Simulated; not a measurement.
# Bi2CuO4, PBE: a self-consistent calculation at fixed positions

Program: an electronic-structure code (development build), plane waves with its own PAW datasets. The cell is a known structure type with other elements put in, at an estimated volume. It was generated, and needn't be a real material.

## Input

Lengths are in Å, energies in eV and positions fractional. Keys for the starting density, mixing and convergence are left out.

```yaml
crystal:
  lattice:
    - [0.0, 4.01681213, 0.0]
    - [4.01681213, 0.0, 0.0]
    - [2.00840607, 2.00840607, -6.19163718]
  atoms:
    - { symbol: Bi, position: [0.35124, 0.35124, 0.29752] }
    - { symbol: Bi, position: [0.64876, 0.64876, 0.70248] }
    - { symbol: Cu, position: [0.0, 0.0, 0.0] }
    - { symbol: O, position: [0.5, 0.0, 0.0] }
    - { symbol: O, position: [0.0, 0.5, 0.0] }
    - { symbol: O, position: [0.75, 0.25, 0.5] }
    - { symbol: O, position: [0.25, 0.75, 0.5] }
kpoints:
  mp_grid: { grid: [5, 5, 3], shift: [0.5, 0.5, 0.5] }
magnetization:
  spin_polarized: false
scf:
  occupations: { method: cold, width: 0.032 }
  lower_state_search: "off"
hamiltonian:
  pseudopotentials: { kind: paw }
  xc: pbe
basis:
  ecutwfc: 420
```

## Result

- Free energy: -33684.6690 eV per cell, -4812.0956 eV per atom (its zero depends on the PAW datasets)
- Energy extrapolated to zero smearing: -33684.6692 eV per cell
- Valence electrons: 73
- k-points at the start of the run: 24
- Spin: not polarised

Electrons near each atom are the smooth valence density's integral over a sphere (radii in Å: Bi 1.40, Cu 1.40, O 0.95). The spheres may overlap, only waves up to 11 Å⁻¹ are summed, and the values aren't ionic charges.

| Atom | Electrons |
|---|---|
| Bi 1 | 12.56 |
| Bi 2 | 12.56 |
| Cu 3 | 18.72 |
| O 4 | 5.58 |
| O 5 | 5.58 |
| O 6 | 5.63 |
| O 7 | 5.63 |

Long-wave Fourier components of the smooth valence density, as its integral over the cell times exp(-iG·r), in electrons:

| h k l | d, Å | Re | Im |
|---|---|---|---|
| 0 0 1 | 6.192 | 10.3 | 0.00 |
| 0 1 0 | 3.821 | 4.27 | 0.00 |
| 1 0 0 | 3.821 | 4.27 | 0.00 |
| 0 1 1 | 3.821 | 4.27 | 0.00 |
| 1 0 1 | 3.821 | 4.27 | 0.00 |
| 0 0 2 | 3.096 | 19.6 | 0.00 |
| 0 1 -1 | 2.879 | 28.3 | 0.00 |
| 1 0 -1 | 2.879 | 28.3 | 0.00 |
| 0 1 2 | 2.879 | 28.3 | 0.00 |
| 1 0 2 | 2.879 | 28.3 | 0.00 |
| 1 1 1 | 2.840 | 11.5 | 0.00 |
| 1 -1 0 | 2.840 | 11.5 | 0.00 |
| 1 1 0 | 2.582 | 9.69 | 0.00 |
| 1 1 2 | 2.582 | 9.69 | 0.00 |

This state isn't known to be the ground state.
